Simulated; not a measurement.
# Mg2Ga2Yb, PBE: a self-consistent calculation at fixed positions

Program: an electronic-structure code (development build), plane waves with its own PAW datasets. The cell is a known structure type with other elements put in, at an estimated volume. It was generated, and needn't be a real material.

## Input

Lengths are in Å, energies in eV and positions fractional. Keys for the starting density, mixing and convergence are left out.

```yaml
crystal:
  lattice:
    - [4.307915, 0.0, 0.0]
    - [-2.153957, 3.730764, 0.0]
    - [0.0, 0.0, 7.176803]
  atoms:
    - { symbol: Mg, position: [0.3333, 0.6667, 0.6286] }
    - { symbol: Mg, position: [0.6667, 0.3333, 0.3714] }
    - { symbol: Ga, position: [0.3333, 0.6667, 0.2571] }
    - { symbol: Ga, position: [0.6667, 0.3333, 0.7429] }
    - { symbol: Yb, position: [0.0, 0.0, 0.0] }
kpoints:
  mp_grid: { grid: [5, 5, 3], shift: [0.0, 0.0, 0.5] }
magnetization:
  spin_polarized: false
scf:
  occupations: { method: gaussian, width: 0.0128 }
  lower_state_search: "off"
hamiltonian:
  pseudopotentials: { kind: paw }
  xc: pbe
basis:
  ecutwfc: 420
```

## Result

- Free energy: -25208.8877 eV per cell, -5041.7775 eV per atom (its zero depends on the PAW datasets)
- Energy extrapolated to zero smearing: -25208.8873 eV per cell
- Valence electrons: 70
- k-points at the start of the run: 24
- Spin: not polarised

Electrons near each atom are the smooth valence density's integral over a sphere (radii in Å: Mg 1.40, Ga 1.40, Yb 1.40). The spheres may overlap, only waves up to 11 Å⁻¹ are summed, and the values aren't ionic charges.

| Atom | Electrons |
|---|---|
| Mg 1 | 9.11 |
| Mg 2 | 9.11 |
| Ga 3 | 12.09 |
| Ga 4 | 12.09 |
| Yb 5 | 21.98 |

Long-wave Fourier components of the smooth valence density, as its integral over the cell times exp(-iG·r), in electrons:

| h k l | d, Å | Re | Im |
|---|---|---|---|
| 0 0 1 | 7.177 | 8.26 | 0.00 |
| 0 1 0 | 3.731 | 0.47 | 0.00 |
| 1 0 0 | 3.731 | 0.47 | 0.00 |
| 1 -1 0 | 3.731 | 0.45 | 0.00 |
| 0 0 2 | 3.588 | -2.47 | 0.00 |
| 0 1 1 | 3.310 | 30.1 | 0.00 |
| 0 1 -1 | 3.310 | 15.5 | 0.00 |
| 1 0 1 | 3.310 | 15.5 | 0.00 |
| 1 0 -1 | 3.310 | 30.1 | 0.00 |
| 1 -1 1 | 3.310 | 30.1 | 0.00 |
| 1 -1 -1 | 3.310 | 15.5 | 0.00 |
| 0 1 2 | 2.586 | 33.6 | 0.00 |
| 0 1 -2 | 2.586 | 13.4 | 0.00 |
| 1 0 2 | 2.586 | 13.4 | 0.00 |

This state isn't known to be the ground state.
